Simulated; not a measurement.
# Ga2MnF6, PBE +U: a self-consistent calculation at fixed positions

Program: an electronic-structure code (development build), plane waves with its own PAW datasets. The cell is a known structure type with other elements put in, at an estimated volume. It was generated, and needn't be a real material.

## Input

Lengths are in Å, energies in eV and positions fractional. Keys for the starting density, mixing and convergence are left out.

```yaml
crystal:
  lattice:
    - [0.0, 3.75937681, 3.75937681]
    - [3.75937681, 0.0, 3.75937681]
    - [3.75937681, 3.75937681, 0.0]
  atoms:
    - { symbol: Ga, position: [0.25, 0.25, 0.25] }
    - { symbol: Ga, position: [0.75, 0.75, 0.75] }
    - { symbol: Mn, position: [0.0, 0.0, 0.0] }
    - { symbol: F, position: [0.795, 0.205, 0.205] }
    - { symbol: F, position: [0.205, 0.795, 0.205] }
    - { symbol: F, position: [0.205, 0.795, 0.795] }
    - { symbol: F, position: [0.795, 0.205, 0.795] }
    - { symbol: F, position: [0.205, 0.205, 0.795] }
    - { symbol: F, position: [0.795, 0.795, 0.205] }
kpoints:
  mp_grid: { grid: [4, 4, 4], shift: [0.0, 0.0, 0.0] }
magnetization:
  spin_polarized: true
scf:
  occupations: { method: fermi_dirac }
hamiltonian:
  pseudopotentials: { kind: paw }
  xc: pbe
  hubbard:
    projectors: all-electron-ortho-atomic
    sites:
      - { species: Mn, l: d, u_eff: 5.99 }
      - { species: F, l: p, u_eff: 0.0 }
    v: [{ species: [Mn, F], l: [d, p], v: 1.27, r_cut: 1.85 }]
basis:
  ecutwfc: 420
```

## Result

- Free energy: -16303.5640 eV per cell, -1811.5071 eV per atom (its zero depends on the PAW datasets)
- Energy extrapolated to zero smearing: -16303.5640 eV per cell
- Valence electrons: 83
- k-points at the start of the run: 8
- Spin: collinear
- Total spin moment of the cell: about 3.0 μB

Electrons near each atom are the smooth valence density's integral over a sphere (radii in Å: Ga 1.40, Mn 1.40, F 0.96). The spheres may overlap, only waves up to 11 Å⁻¹ are summed, and the values aren't ionic charges. The spin moments are the program's own, from other spheres that don't overlap.

| Atom | Electrons | Spin moment, μB |
|---|---|---|
| Ga 1 | 11.57 | 0.02 |
| Ga 2 | 11.57 | 0.02 |
| Mn 3 | 24.17 | 2.00 |
| F 4 | 7.02 | 0.04 |
| F 5 | 7.02 | 0.04 |
| F 6 | 7.02 | 0.04 |
| F 7 | 7.02 | 0.04 |
| F 8 | 7.02 | 0.04 |
| F 9 | 7.02 | 0.04 |

Long-wave Fourier components of the smooth valence density, as its integral over the cell times exp(-iG·r), in electrons:

| h k l | d, Å | Re | Im |
|---|---|---|---|
| 0 1 0 | 4.341 | 22.5 | 0.00 |
| 1 0 0 | 4.341 | 22.5 | 0.00 |
| 0 0 1 | 4.341 | 22.5 | 0.00 |
| 1 1 1 | 4.341 | 22.5 | 0.00 |
| 0 1 1 | 3.759 | 5.28 | 0.00 |
| 1 0 1 | 3.759 | 5.28 | 0.00 |
| 1 1 0 | 3.759 | 5.28 | 0.00 |
| 1 -1 0 | 2.658 | 19.4 | 0.00 |
| 0 1 -1 | 2.658 | 19.4 | 0.00 |
| 1 0 -1 | 2.658 | 19.4 | 0.00 |
| 1 2 1 | 2.658 | 19.4 | 0.00 |
| 2 1 1 | 2.658 | 19.4 | 0.00 |
| 1 1 2 | 2.658 | 19.4 | 0.00 |
| 0 2 1 | 2.267 | 6.62 | 0.00 |

This state isn't known to be the ground state.
